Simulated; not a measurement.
# P2Sc2, r2SCAN: a self-consistent calculation at fixed positions

Program: an electronic-structure code (development build), plane waves with its own PAW datasets. The cell is disordered. It was generated, and needn't be a real material.

## Input

Lengths are in Å, energies in eV and positions fractional. Keys for the starting density, mixing and convergence are left out.

```yaml
crystal:
  lattice:
    - [4.445025, 0.406778, -1.077653]
    - [0.361657, 4.046689, -0.152232]
    - [0.136216, 0.801897, 4.777307]
  atoms:
    - { symbol: P, position: [0.241408, 0.111571, 0.803439] }
    - { symbol: P, position: [0.382968, 0.544829, 0.034316] }
    - { symbol: Sc, position: [0.617782, 0.726525, 0.545277] }
    - { symbol: Sc, position: [0.974264, 0.204154, 0.242558] }
kpoints:
  mp_grid: { grid: [4, 5, 4], shift: [0.0, 0.5, 0.0] }
magnetization:
  spin_polarized: false
scf:
  occupations: { method: fermi_dirac }
  lower_state_search: "off"
hamiltonian:
  pseudopotentials: { kind: paw }
  xc: r2scan
basis:
  ecutwfc: 500
```

## Result

- Free energy: -5801.2346 eV per cell, -1450.3087 eV per atom (its zero depends on the PAW datasets)
- Energy extrapolated to zero smearing: -5801.1705 eV per cell
- Valence electrons: 32
- k-points at the start of the run: 42
- Spin: not polarised

Electrons near each atom are the smooth valence density's integral over a sphere (radii in Å: P 1.39, Sc 1.40). The spheres may overlap, only waves up to 11 Å⁻¹ are summed, and the values aren't ionic charges.

| Atom | Electrons |
|---|---|
| P 1 | 4.64 |
| P 2 | 4.65 |
| Sc 3 | 9.40 |
| Sc 4 | 9.51 |

Long-wave Fourier components of the smooth valence density, as the integral over the cell of the density times exp(-iG·r), in electrons:

| h k l | d, Å | Re | Im |
|---|---|---|---|
| 0 0 1 | 4.688 | -3.42 | -3.70 |
| 1 0 0 | 4.405 | -0.08 | 1.54 |
| 0 1 0 | 3.938 | 0.47 | -0.82 |
| 1 0 -1 | 3.631 | 1.81 | 1.10 |
| 1 1 0 | 3.308 | -0.16 | -12.6 |
| 0 1 1 | 3.307 | -7.37 | -6.73 |
| 1 0 1 | 2.908 | 4.62 | -12.5 |
| 0 1 -1 | 2.790 | 6.08 | -5.36 |
| 1 1 -1 | 2.729 | 6.75 | 8.92 |
| 1 1 1 | 2.676 | 1.48 | 0.07 |
| 1 -1 0 | 2.667 | 6.67 | 9.34 |
| 1 -1 -1 | 2.614 | -8.64 | -3.47 |
| 0 0 2 | 2.344 | -0.64 | -3.04 |
| 1 0 -2 | 2.287 | -10.1 | 0.31 |

This state isn't known to be the ground state.
